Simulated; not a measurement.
# Tm2Au2Ge2, PBE: a self-consistent calculation at fixed positions

Program: an electronic-structure code (development build), plane waves with its own PAW datasets. The cell is a known structure type with other elements put in, then strained and with its atoms displaced. It was generated, and needn't be a real material.

## Input

Lengths are in Å, energies in eV and positions fractional. Keys for the starting density, mixing and convergence are left out.

```yaml
crystal:
  lattice:
    - [4.277564, 0.010438, -0.010806]
    - [-2.129742, 3.672524, 0.006016]
    - [-0.017759, 0.001164, 7.034109]
  atoms:
    - { symbol: Tm, position: [0.988184, 0.977973, 0.964599] }
    - { symbol: Tm, position: [0.006266, 0.978749, 0.464433] }
    - { symbol: Au, position: [0.322965, 0.660583, 0.246592] }
    - { symbol: Au, position: [0.682742, 0.326363, 0.738457] }
    - { symbol: Ge, position: [0.323231, 0.666303, 0.661346] }
    - { symbol: Ge, position: [0.66614, 0.327174, 0.184378] }
kpoints:
  mp_grid: { grid: [5, 5, 3], shift: [0.0, 0.0, 0.0] }
magnetization:
  spin_polarized: false
scf:
  occupations: { method: fermi_dirac }
  lower_state_search: "off"
hamiltonian:
  pseudopotentials: { kind: paw }
  xc: pbe
basis:
  ecutwfc: 420
```

## Result

- Free energy: -60714.8593 eV per cell, -10119.1432 eV per atom (its zero depends on the PAW datasets)
- Energy extrapolated to zero smearing: -60714.4917 eV per cell
- Valence electrons: 112
- k-points at the start of the run: 38
- Spin: not polarised

Electrons near each atom are the smooth valence density's integral over a sphere (radii in Å: Tm 1.40, Au 1.40, Ge 1.40). The spheres may overlap, only waves up to 11 Å⁻¹ are summed, and the values aren't ionic charges.

| Atom | Electrons |
|---|---|
| Tm 1 | 21.01 |
| Tm 2 | 21.10 |
| Au 3 | 18.21 |
| Au 4 | 18.17 |
| Ge 5 | 13.36 |
| Ge 6 | 13.34 |

Long-wave Fourier components of the smooth valence density, as its integral over the cell times exp(-iG·r), in electrons:

| h k l | d, Å | Re | Im |
|---|---|---|---|
| 0 0 1 | 7.034 | -2.54 | -0.93 |
| 1 0 0 | 3.706 | 13.2 | 0.49 |
| 1 -1 0 | 3.690 | 7.46 | -3.40 |
| 0 1 0 | 3.678 | 10.7 | 3.99 |
| 0 0 2 | 3.517 | -7.08 | -4.89 |
| 1 0 -1 | 3.284 | 7.94 | 7.90 |
| 1 -1 -1 | 3.274 | -3.62 | -4.29 |
| 1 0 1 | 3.273 | -6.80 | 10.4 |
| 1 -1 1 | 3.261 | 6.47 | -6.25 |
| 0 1 1 | 3.260 | 7.06 | -6.27 |
| 0 1 -1 | 3.259 | -4.96 | -8.05 |
| 1 0 -2 | 2.556 | 39.5 | -21.1 |
| 1 -1 -2 | 2.552 | 40.1 | -23.0 |
| 1 0 2 | 2.546 | 37.8 | 18.4 |

This state isn't known to be the ground state.
